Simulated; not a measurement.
# Tl2C2, PBEsol: a self-consistent calculation at fixed positions

Program: an electronic-structure code (development build), plane waves with its own PAW datasets. The cell is strained, with displaced atoms. It was generated, and needn't be a real material.

## Input

Lengths are in Å, energies in eV and positions fractional. Keys for the starting density, mixing and convergence are left out.

```yaml
crystal:
  lattice:
    - [8.137622, 0.046095, 0.030696]
    - [0.023048, 4.010566, -0.006141]
    - [0.015348, -0.006141, 3.9855]
  atoms:
    - { symbol: Tl, position: [0.012596, 0.037954, 0.043706] }
    - { symbol: Tl, position: [0.529269, 0.003999, 0.012471] }
    - { symbol: C, position: [0.260965, 0.529525, 0.455709] }
    - { symbol: C, position: [0.73613, 0.515327, 0.428847] }
kpoints:
  mp_grid: { grid: [3, 5, 5], shift: [0.5, 0.0, 0.5] }
magnetization:
  spin_polarized: false
scf:
  occupations: { method: fermi_dirac }
  lower_state_search: "off"
hamiltonian:
  pseudopotentials: { kind: paw }
  xc: pbesol
basis:
  ecutwfc: 420
```

## Result

- Free energy: -23070.7618 eV per cell, -5767.6904 eV per atom (its zero depends on the PAW datasets)
- Energy extrapolated to zero smearing: -23070.6548 eV per cell
- Valence electrons: 34
- k-points at the start of the run: 38
- Spin: not polarised

Electrons near each atom are the smooth valence density's integral over a sphere (radii in Å: Tl 1.40, C 1.06). The spheres may overlap, only waves up to 11 Å⁻¹ are summed, and the values aren't ionic charges.

| Atom | Electrons |
|---|---|
| Tl 1 | 11.08 |
| Tl 2 | 11.07 |
| C 3 | 2.90 |
| C 4 | 2.92 |

Long-wave Fourier components of the smooth valence density, as its integral over the cell times exp(-iG·r), in electrons:

| h k l | d, Å | Re | Im |
|---|---|---|---|
| 1 0 0 | 8.137 | -0.44 | 1.21 |
| 2 0 0 | 4.069 | 11.4 | -4.70 |
| 0 1 0 | 4.010 | 11.7 | -1.51 |
| 0 0 1 | 3.985 | 11.9 | -5.06 |
| 1 1 0 | 3.614 | 0.40 | -0.95 |
| 1 0 1 | 3.590 | 0.57 | -0.42 |
| 1 -1 0 | 3.581 | 0.17 | 2.58 |
| 1 0 -1 | 3.568 | -0.14 | 2.42 |
| 2 1 0 | 2.873 | 16.0 | -5.52 |
| 2 0 1 | 2.858 | 15.4 | -4.12 |
| 2 -1 0 | 2.840 | 16.4 | -1.04 |
| 2 0 -1 | 2.836 | 16.3 | -2.42 |
| 0 1 -1 | 2.831 | 16.3 | -1.31 |
| 0 1 1 | 2.822 | 15.8 | -2.97 |

This state isn't known to be the ground state.
